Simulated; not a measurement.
# Cu2Bi4S8K2, PBE: a self-consistent calculation at fixed positions

Program: an electronic-structure code (development build), plane waves with its own PAW datasets. The cell is strained, with displaced atoms. It was generated, and needn't be a real material.

## Input

Lengths are in Å, energies in eV and positions fractional. Keys for the starting density, mixing and convergence are left out.

```yaml
crystal:
  lattice:
    - [4.031024, -0.031252, -0.010193]
    - [2.06894, -6.864194, -0.019642]
    - [0.03609, -0.030124, -14.133937]
  atoms:
    - { symbol: Cu, position: [0.165603, 0.690843, 0.517701] }
    - { symbol: Cu, position: [0.871756, 0.292385, 0.023147] }
    - { symbol: Bi, position: [0.393724, 0.230152, 0.821214] }
    - { symbol: Bi, position: [0.634242, 0.767897, 0.323098] }
    - { symbol: S, position: [0.258752, 0.493671, 0.367461] }
    - { symbol: S, position: [0.745661, 0.512205, 0.869328] }
    - { symbol: S, position: [0.255767, 0.458899, 0.63395] }
    - { symbol: S, position: [0.728413, 0.536675, 0.132659] }
    - { symbol: Bi, position: [0.654182, 0.695439, 0.704691] }
    - { symbol: Bi, position: [0.34586, 0.314697, 0.207596] }
    - { symbol: S, position: [0.018447, 0.962627, 0.774593] }
    - { symbol: S, position: [0.977232, 0.036009, 0.272698] }
    - { symbol: K, position: [0.119915, 0.780221, 0.994039] }
    - { symbol: K, position: [0.879192, 0.229293, 0.492715] }
    - { symbol: S, position: [0.416265, 0.146575, 0.000557] }
    - { symbol: S, position: [0.563291, 0.861802, 0.498128] }
kpoints:
  mp_grid: { grid: [5, 3, 2], shift: [0.0, 0.0, 0.5] }
magnetization:
  spin_polarized: false
scf:
  occupations: { method: gaussian, width: 0.0802 }
  lower_state_search: "off"
hamiltonian:
  pseudopotentials: { kind: paw }
  xc: pbe
basis:
  ecutwfc: 420
```

## Result

- Free energy: -73137.1326 eV per cell, -4571.0708 eV per atom (its zero depends on the PAW datasets)
- Energy extrapolated to zero smearing: -73137.1326 eV per cell
- Valence electrons: 164
- k-points at the start of the run: 15
- Spin: not polarised

Electrons near each atom are the smooth valence density's integral over a sphere (radii in Å: Cu 1.40, Bi 1.40, S 1.32, K 1.40). The spheres may overlap, only waves up to 11 Å⁻¹ are summed, and the values aren't ionic charges.

| Atom | Electrons |
|---|---|
| Cu 1 | 18.64 |
| Cu 2 | 18.75 |
| Bi 3 | 12.65 |
| Bi 4 | 12.67 |
| S 5 | 5.37 |
| S 6 | 5.30 |
| S 7 | 5.33 |
| S 8 | 5.34 |
| Bi 9 | 12.65 |
| Bi 10 | 12.68 |
| S 11 | 5.27 |
| S 12 | 5.26 |
| K 13 | 7.83 |
| K 14 | 7.85 |
| S 15 | 5.47 |
| S 16 | 5.40 |

Long-wave Fourier components of the smooth valence density, as its integral over the cell times exp(-iG·r), in electrons:

| h k l | d, Å | Re | Im |
|---|---|---|---|
| 0 0 1 | 14.134 | -0.33 | -0.82 |
| 0 0 2 | 7.067 | 10.8 | 2.21 |
| 0 1 0 | 6.848 | -18.9 | -0.42 |
| 0 1 1 | 6.173 | -3.94 | -40.1 |
| 0 1 -1 | 6.152 | 7.76 | -41.7 |
| 0 1 2 | 4.928 | -5.01 | 11.3 |
| 0 1 -2 | 4.907 | -2.56 | -11.9 |
| 0 0 3 | 4.711 | -0.13 | -1.79 |
| 0 1 3 | 3.889 | -0.52 | 7.12 |
| 1 1 0 | 3.883 | 1.35 | -0.08 |
| 0 1 -3 | 3.874 | 4.26 | 8.62 |
| 1 0 0 | 3.850 | 2.71 | -1.37 |
| 1 1 1 | 3.750 | -0.89 | -15.6 |
| 1 1 -1 | 3.739 | -0.53 | -15.1 |

This state isn't known to be the ground state.
